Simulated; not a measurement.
# DyAl2O8K3, PBE: a self-consistent calculation at fixed positions

Program: an electronic-structure code (development build), plane waves with its own PAW datasets. The cell is a known structure type with other elements put in, then strained and with its atoms displaced. It was generated, and needn't be a real material.

## Input

Lengths are in Å, energies in eV and positions fractional. Keys for the starting density, mixing and convergence are left out.

```yaml
crystal:
  lattice:
    - [5.969439, 0.06398, -0.020003]
    - [-2.929311, 4.986575, 0.005187]
    - [-0.025776, -0.007165, 7.522083]
  atoms:
    - { symbol: Dy, position: [0.004166, 0.005717, 0.51392] }
    - { symbol: Al, position: [0.692588, 0.354105, 0.74443] }
    - { symbol: Al, position: [0.349312, 0.664006, 0.253705] }
    - { symbol: O, position: [0.652771, 0.318393, 0.965563] }
    - { symbol: O, position: [0.317441, 0.668176, 0.044675] }
    - { symbol: O, position: [0.351515, 0.174669, 0.686929] }
    - { symbol: O, position: [0.834767, 0.176948, 0.66988] }
    - { symbol: O, position: [0.837153, 0.633057, 0.675947] }
    - { symbol: O, position: [0.170528, 0.36722, 0.3299] }
    - { symbol: O, position: [0.177789, 0.826415, 0.322822] }
    - { symbol: O, position: [0.637518, 0.811109, 0.327073] }
    - { symbol: K, position: [0.662323, 0.344159, 0.288949] }
    - { symbol: K, position: [0.334401, 0.67626, 0.697065] }
    - { symbol: K, position: [0.009102, 0.019624, 0.987243] }
kpoints:
  mp_grid: { grid: [4, 4, 3], shift: [0.0, 0.5, 0.5] }
magnetization:
  spin_polarized: false
scf:
  occupations: { method: fermi_dirac }
  lower_state_search: "off"
hamiltonian:
  pseudopotentials: { kind: paw }
  xc: pbe
basis:
  ecutwfc: 420
```

## Result

- Free energy: -20834.1923 eV per cell, -1488.1566 eV per atom (its zero depends on the PAW datasets)
- Energy extrapolated to zero smearing: -20833.7301 eV per cell
- Valence electrons: 101
- k-points at the start of the run: 24
- Spin: not polarised

Electrons near each atom are the smooth valence density's integral over a sphere (radii in Å: Dy 1.40, Al 1.40, O 0.95, K 1.40). The spheres may overlap, only waves up to 11 Å⁻¹ are summed, and the values aren't ionic charges.

| Atom | Electrons |
|---|---|
| Dy 1 | 18.02 |
| Al 2 | 5.93 |
| Al 3 | 6.41 |
| O 4 | 5.56 |
| O 5 | 5.60 |
| O 6 | 5.61 |
| O 7 | 5.70 |
| O 8 | 5.82 |
| O 9 | 5.69 |
| O 10 | 5.57 |
| O 11 | 5.71 |
| K 12 | 7.88 |
| K 13 | 7.86 |
| K 14 | 7.80 |

Long-wave Fourier components of the smooth valence density, as its integral over the cell times exp(-iG·r), in electrons:

| h k l | d, Å | Re | Im |
|---|---|---|---|
| 0 0 1 | 7.522 | -19.2 | 1.83 |
| 1 0 0 | 5.179 | 13.1 | -1.76 |
| 1 -1 0 | 5.081 | 11.2 | -0.02 |
| 0 1 0 | 5.018 | 11.6 | -0.90 |
| 1 0 -1 | 4.279 | -11.4 | -3.07 |
| 1 0 1 | 4.252 | -16.5 | 2.91 |
| 1 -1 -1 | 4.220 | -16.6 | -2.53 |
| 1 -1 1 | 4.201 | -10.1 | 0.18 |
| 0 1 -1 | 4.178 | -16.1 | -4.22 |
| 0 1 1 | 4.171 | -8.51 | 1.76 |
| 0 0 2 | 3.761 | -1.00 | -2.52 |
| 1 0 -2 | 3.053 | 17.9 | 1.74 |
| 1 0 2 | 3.034 | 16.0 | -2.58 |
| 1 -1 -2 | 3.030 | 15.3 | 1.44 |

This state isn't known to be the ground state.
